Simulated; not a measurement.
# O8Ge2Bi2, a composed functional: a self-consistent calculation at fixed positions

Program: an electronic-structure code (development build), plane waves with its own PAW datasets. The cell is a known structure type with other elements put in, then strained and with its atoms displaced. It was generated, and needn't be a real material.

## Input

Lengths are in Å, energies in eV and positions fractional. Keys for the starting density, mixing and convergence are left out.

```yaml
crystal:
  lattice:
    - [3.942866, 0.025183, 0.040404]
    - [1.922518, -7.639445, 0.1068]
    - [-0.058244, 0.064266, -5.623939]
  atoms:
    - { symbol: O, position: [0.232149, 0.621356, 0.540858] }
    - { symbol: O, position: [0.820699, 0.361771, 0.033276] }
    - { symbol: O, position: [0.792228, 0.360773, 0.487252] }
    - { symbol: O, position: [0.178039, 0.607337, 0.000192] }
    - { symbol: Ge, position: [0.104286, 0.824779, 0.756469] }
    - { symbol: Ge, position: [0.875161, 0.195679, 0.245939] }
    - { symbol: Bi, position: [0.319537, 0.363827, 0.733843] }
    - { symbol: Bi, position: [0.702313, 0.61936, 0.25849] }
    - { symbol: O, position: [0.621107, 0.816793, 0.766708] }
    - { symbol: O, position: [0.401014, 0.185674, 0.273343] }
    - { symbol: O, position: [0.016373, 0.013077, 0.02451] }
    - { symbol: O, position: [0.971871, 0.004736, 0.529548] }
kpoints:
  mp_grid: { grid: [5, 3, 3], shift: [0.5, 0.0, 0.5] }
magnetization:
  spin_polarized: false
scf:
  occupations: { method: fermi_dirac }
  lower_state_search: "off"
hamiltonian:
  pseudopotentials: { kind: paw }
  xc: { exchange: r2scan, correlation: pbe }
basis:
  ecutwfc: 500
```

## Result

- Free energy: -37963.7320 eV per cell, -3163.6443 eV per atom (its zero depends on the PAW datasets)
- Energy extrapolated to zero smearing: -37963.5957 eV per cell
- Valence electrons: 106
- k-points at the start of the run: 23
- Spin: not polarised

Electrons near each atom are the smooth valence density's integral over a sphere (radii in Å: O 0.95, Ge 1.40, Bi 1.40). The spheres may overlap, only waves up to 11 Å⁻¹ are summed, and the values aren't ionic charges.

| Atom | Electrons |
|---|---|
| O 1 | 5.70 |
| O 2 | 5.77 |
| O 3 | 5.76 |
| O 4 | 5.62 |
| Ge 5 | 13.40 |
| Ge 6 | 14.26 |
| Bi 7 | 12.46 |
| Bi 8 | 12.47 |
| O 9 | 5.61 |
| O 10 | 5.62 |
| O 11 | 5.59 |
| O 12 | 5.53 |

Long-wave Fourier components of the smooth valence density, as its integral over the cell times exp(-iG·r), in electrons:

| h k l | d, Å | Re | Im |
|---|---|---|---|
| 0 1 0 | 7.650 | -7.99 | -3.55 |
| 0 0 1 | 5.622 | -1.12 | -0.05 |
| 0 1 -1 | 4.581 | 18.2 | -1.10 |
| 0 1 1 | 4.481 | -16.3 | 3.77 |
| 1 0 0 | 3.829 | 17.4 | 2.29 |
| 0 2 0 | 3.825 | -12.4 | 0.72 |
| 1 1 0 | 3.805 | 21.0 | 0.86 |
| 0 2 -1 | 3.197 | 35.4 | -0.52 |
| 1 1 -1 | 3.190 | 20.3 | -1.83 |
| 1 0 -1 | 3.187 | -20.9 | -0.28 |
| 1 0 1 | 3.144 | 27.7 | -0.41 |
| 1 -1 0 | 3.139 | 4.14 | -0.04 |
| 0 2 1 | 3.129 | -33.4 | 0.65 |
| 1 1 1 | 3.114 | -22.4 | -1.60 |

This state isn't known to be the ground state.
